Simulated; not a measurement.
# TiAl15As16, PBE +U: a self-consistent calculation at fixed positions

Program: an electronic-structure code (development build), plane waves with its own PAW datasets. The cell is a crystal's, with a point defect. It was generated, and needn't be a real material.

## Input

Lengths are in Å, energies in eV and positions fractional. Keys for the starting density, mixing and convergence are left out.

```yaml
crystal:
  lattice:
    - [-5.6035154, 5.6035154, 5.6035154]
    - [5.6035154, -5.6035154, 5.6035154]
    - [5.6035154, 5.6035154, -5.6035154]
  atoms:
    - { symbol: Ti, position: [0.0, 0.0, 0.0], spin: 2.0 }
    - { symbol: Al, position: [0.0, 0.25, 0.75] }
    - { symbol: Al, position: [0.0, 0.5, 0.5] }
    - { symbol: Al, position: [0.0, 0.75, 0.25] }
    - { symbol: Al, position: [0.25, 0.0, 0.75] }
    - { symbol: Al, position: [0.25, 0.25, 0.5] }
    - { symbol: Al, position: [0.25, 0.5, 0.25] }
    - { symbol: Al, position: [0.25, 0.75, 0.0] }
    - { symbol: Al, position: [0.5, 0.0, 0.5] }
    - { symbol: Al, position: [0.5, 0.25, 0.25] }
    - { symbol: Al, position: [0.5, 0.5, 0.0] }
    - { symbol: Al, position: [0.5, 0.75, 0.75] }
    - { symbol: Al, position: [0.75, 0.0, 0.25] }
    - { symbol: Al, position: [0.75, 0.25, 0.0] }
    - { symbol: Al, position: [0.75, 0.5, 0.75] }
    - { symbol: Al, position: [0.75, 0.75, 0.5] }
    - { symbol: As, position: [0.25, 0.25, 0.25] }
    - { symbol: As, position: [0.25, 0.5, 0.0] }
    - { symbol: As, position: [0.25, 0.75, 0.75] }
    - { symbol: As, position: [0.25, 0.0, 0.5] }
    - { symbol: As, position: [0.5, 0.25, 0.0] }
    - { symbol: As, position: [0.5, 0.5, 0.75] }
    - { symbol: As, position: [0.5, 0.75, 0.5] }
    - { symbol: As, position: [0.5, 0.0, 0.25] }
    - { symbol: As, position: [0.75, 0.25, 0.75] }
    - { symbol: As, position: [0.75, 0.5, 0.5] }
    - { symbol: As, position: [0.75, 0.75, 0.25] }
    - { symbol: As, position: [0.75, 0.0, 0.0] }
    - { symbol: As, position: [0.0, 0.25, 0.5] }
    - { symbol: As, position: [0.0, 0.5, 0.25] }
    - { symbol: As, position: [0.0, 0.75, 0.0] }
    - { symbol: As, position: [0.0, 0.0, 0.75] }
kpoints:
  mp_grid: { grid: [3, 3, 3], shift: [0.0, 0.0, 0.0] }
magnetization:
  spin_polarized: true
scf:
  occupations: { method: fermi_dirac, width: 0.0499 }
hamiltonian:
  pseudopotentials: { kind: paw }
  xc: pbe
  hubbard:
    projectors: all-electron-ortho-atomic
    sites: [{ species: Ti, l: d, u_eff: 2.63 }]
basis:
  ecutwfc: 420
total_charge: -1
```

## Result

- Free energy: -88264.2371 eV per cell, -2758.2574 eV per atom (its zero depends on the PAW datasets)
- Energy extrapolated to zero smearing: -88264.2369 eV per cell
- Valence electrons: 298
- k-points at the start of the run: 4
- Spin: collinear

Electrons near each atom are the smooth valence density's integral over a sphere (radii in Å: Ti 1.40, Al 1.40, As 1.40). The spheres may overlap, only waves up to 11 Å⁻¹ are summed, and the values aren't ionic charges. The spin moments are the program's own, from other spheres that don't overlap.

| Atom | Electrons | Spin moment, μB |
|---|---|---|
| Ti 1 | 11.17 | 1.31 |
| Al 2 | 2.30 | 0.01 |
| Al 3 | 2.31 | 0.00 |
| Al 4 | 2.30 | 0.01 |
| Al 5 | 2.30 | 0.01 |
| Al 6 | 2.30 | 0.01 |
| Al 7 | 2.30 | 0.01 |
| Al 8 | 2.30 | 0.01 |
| Al 9 | 2.31 | 0.00 |
| Al 10 | 2.30 | 0.01 |
| Al 11 | 2.31 | 0.00 |
| Al 12 | 2.30 | 0.01 |
| Al 13 | 2.30 | 0.01 |
| Al 14 | 2.30 | 0.01 |
| Al 15 | 2.30 | 0.01 |
| Al 16 | 2.30 | 0.01 |
| As 17 | 14.43 | -0.01 |
| As 18 | 14.39 | 0.00 |
| As 19 | 14.39 | 0.00 |
| As 20 | 14.39 | 0.00 |
| As 21 | 14.39 | 0.00 |
| As 22 | 14.39 | 0.00 |
| As 23 | 14.39 | 0.00 |
| As 24 | 14.39 | 0.00 |
| As 25 | 14.39 | 0.00 |
| As 26 | 14.39 | 0.00 |
| As 27 | 14.39 | 0.00 |
| As 28 | 14.43 | -0.01 |
| As 29 | 14.39 | 0.00 |
| As 30 | 14.39 | 0.00 |
| As 31 | 14.43 | -0.01 |
| As 32 | 14.43 | -0.01 |

Eigenvalues of the Hubbard occupation matrices (spin up; spin down):

- Ti 1 3d: 0.18 0.18 0.18 0.90 0.90; 0.04 0.04 0.15 0.15 0.15

Long-wave Fourier components of the smooth valence density, as its integral over the cell times exp(-iG·r), in electrons:

| h k l | d, Å | Re | Im |
|---|---|---|---|
| 0 0 1 | 7.925 | 8.70 | 0.00 |
| 0 1 0 | 7.925 | 8.70 | 0.00 |
| 0 1 -1 | 7.925 | 8.70 | 0.00 |
| 1 0 0 | 7.925 | 8.70 | 0.00 |
| 1 0 -1 | 7.925 | 8.70 | 0.00 |
| 1 -1 0 | 7.925 | 8.70 | 0.00 |
| 1 1 -1 | 5.604 | 8.28 | 0.00 |
| 1 -1 1 | 5.604 | 8.28 | 0.00 |
| 1 -1 -1 | 5.604 | 8.28 | 0.00 |
| 0 1 1 | 4.575 | 8.00 | 0.12 |
| 0 1 -2 | 4.575 | 8.00 | 0.12 |
| 0 2 -1 | 4.575 | 8.00 | -0.12 |
| 1 0 1 | 4.575 | 8.00 | 0.12 |
| 1 0 -2 | 4.575 | 8.00 | 0.12 |

This state isn't known to be the ground state.
